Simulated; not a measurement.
# Cu2Se2, HSE06: a self-consistent calculation at fixed positions

Program: an electronic-structure code (development build), plane waves with its own PAW datasets. The cell is a known structure type with other elements put in, at an estimated volume. It was generated, and needn't be a real material.

## Input

Lengths are in Å, energies in eV and positions fractional. Keys for the starting density, mixing and convergence are left out.

```yaml
crystal:
  lattice:
    - [3.437824, 0.0, 0.0]
    - [-1.718912, 2.977245, 0.0]
    - [0.0, 0.0, 6.648475]
  atoms:
    - { symbol: Cu, position: [0.3333, 0.6667, 0.25], spin: 1.0 }
    - { symbol: Cu, position: [0.6666, 0.3333, 0.75], spin: 1.0 }
    - { symbol: Se, position: [0.0, 0.0, 0.0] }
    - { symbol: Se, position: [0.0, 0.0, 0.5] }
kpoints:
  mp_grid: { grid: [4, 4, 2], shift: [0, 0, 0] }
magnetization:
  spin_polarized: true
scf:
  occupations: { method: fermi_dirac }
hamiltonian:
  pseudopotentials: { kind: paw }
  xc: hse06
basis:
  ecutwfc: 420
```

## Result

The hybrid ran on the mesh above. Its free energy and density were then corrected to a 6×6×3 mesh, by adding the change that a PBE run showed between the two meshes.

- Free energy: -24189.1532 eV per cell, -6047.2883 eV per atom (its zero depends on the PAW datasets)
- Valence electrons: 70
- Spin: collinear
- Total spin moment of the cell: about 0.0 μB

Electrons near each atom are the smooth valence density's integral over a sphere (radii in Å: Cu 1.40, Se 1.40). The spheres may overlap, only waves up to 11 Å⁻¹ are summed, and the values aren't ionic charges. The spin moments are the program's own, from other spheres that don't overlap.

| Atom | Electrons | Spin moment, μB |
|---|---|---|
| Cu 1 | 18.48 | 0.00 |
| Cu 2 | 18.48 | 0.00 |
| Se 3 | 15.13 | 0.10 |
| Se 4 | 15.13 | -0.10 |

Long-wave Fourier components of the smooth valence density, as its integral over the cell times exp(-iG·r), in electrons:

| h k l | d, Å | Re | Im |
|---|---|---|---|
| 0 0 2 | 3.324 | -7.28 | 0.00 |
| 0 1 0 | 2.977 | 7.05 | 0.00 |
| 1 0 0 | 2.977 | 7.03 | 0.00 |
| 1 -1 0 | 2.977 | 7.03 | 0.00 |
| 0 1 1 | 2.717 | 24.1 | 0.00 |
| 0 1 -1 | 2.717 | -24.1 | 0.00 |
| 1 0 1 | 2.717 | -24.1 | -0.01 |
| 1 0 -1 | 2.717 | 24.1 | 0.01 |
| 1 -1 1 | 2.717 | 24.1 | 0.01 |
| 1 -1 -1 | 2.717 | -24.1 | -0.01 |
| 0 1 2 | 2.218 | 29.4 | 0.00 |
| 0 1 -2 | 2.218 | 29.4 | 0.00 |
| 1 0 2 | 2.218 | 29.5 | 0.00 |
| 1 0 -2 | 2.218 | 29.5 | 0.00 |

This state isn't known to be the ground state.
